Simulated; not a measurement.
# Ge2O6La, r2SCAN: a self-consistent calculation at fixed positions

Program: an electronic-structure code (development build), plane waves with its own PAW datasets. The cell is a crystal's, with a point defect. It was generated, and needn't be a real material.

## Input

Lengths are in Å, energies in eV and positions fractional. Keys for the starting density, mixing and convergence are left out.

```yaml
crystal:
  lattice:
    - [2.932062, 1.593595, 4.762513]
    - [-2.728989, 1.670923, 4.609186]
    - [0.168504, -3.193962, 4.66064]
  atoms:
    - { symbol: Ge, position: [0.013988, 0.992294, 0.991599] }
    - { symbol: Ge, position: [0.500226, 0.501509, 0.499916] }
    - { symbol: O, position: [0.804648, 0.694588, 0.249678] }
    - { symbol: O, position: [0.250474, 0.801111, 0.694442] }
    - { symbol: O, position: [0.696415, 0.250933, 0.804902] }
    - { symbol: O, position: [0.188728, 0.298131, 0.762074] }
    - { symbol: O, position: [0.744296, 0.191914, 0.311459] }
    - { symbol: O, position: [0.309665, 0.748414, 0.193561] }
    - { symbol: La, position: [0.739195, 0.761139, 0.747439] }
kpoints:
  mp_grid: { grid: [4, 4, 4], shift: [0.0, 0.0, 0.0] }
magnetization:
  spin_polarized: false
scf:
  occupations: { method: tetrahedron }
  lower_state_search: "off"
hamiltonian:
  pseudopotentials: { kind: paw }
  xc: r2scan
basis:
  ecutwfc: 500
```

## Result

- Free energy: -18282.1918 eV per cell, -2031.3546 eV per atom (its zero depends on the PAW datasets)
- Valence electrons: 75
- k-points at the start of the run: 36
- Spin: not polarised

Electrons near each atom are the smooth valence density's integral over a sphere (radii in Å: Ge 1.40, O 0.95, La 1.40). The spheres may overlap, only waves up to 11 Å⁻¹ are summed, and the values aren't ionic charges.

| Atom | Electrons |
|---|---|
| Ge 1 | 13.29 |
| Ge 2 | 13.25 |
| O 3 | 5.61 |
| O 4 | 5.67 |
| O 5 | 5.56 |
| O 6 | 5.63 |
| O 7 | 5.65 |
| O 8 | 5.64 |
| La 9 | 8.01 |

Long-wave Fourier components of the smooth valence density, as its integral over the cell times exp(-iG·r), in electrons:

| h k l | d, Å | Re | Im |
|---|---|---|---|
| 1 1 1 | 4.672 | 0.06 | -6.36 |
| 1 0 0 | 4.631 | -0.63 | 5.71 |
| 0 1 0 | 4.599 | 0.55 | 7.18 |
| 0 0 1 | 4.546 | 0.12 | 7.11 |
| 1 0 1 | 4.117 | 24.9 | -0.93 |
| 1 1 0 | 3.995 | 24.6 | -0.80 |
| 0 1 1 | 3.879 | 24.3 | 1.19 |
| 2 1 1 | 2.906 | 14.6 | -0.14 |
| 0 1 -1 | 2.830 | 11.9 | -0.57 |
| 1 -1 0 | 2.827 | 12.1 | -0.40 |
| 1 1 2 | 2.820 | 14.2 | 0.40 |
| 1 2 1 | 2.804 | 14.0 | -0.48 |
| 1 0 -1 | 2.763 | 12.2 | -2.09 |
| 2 1 2 | 2.482 | -0.45 | 2.66 |

This state isn't known to be the ground state.
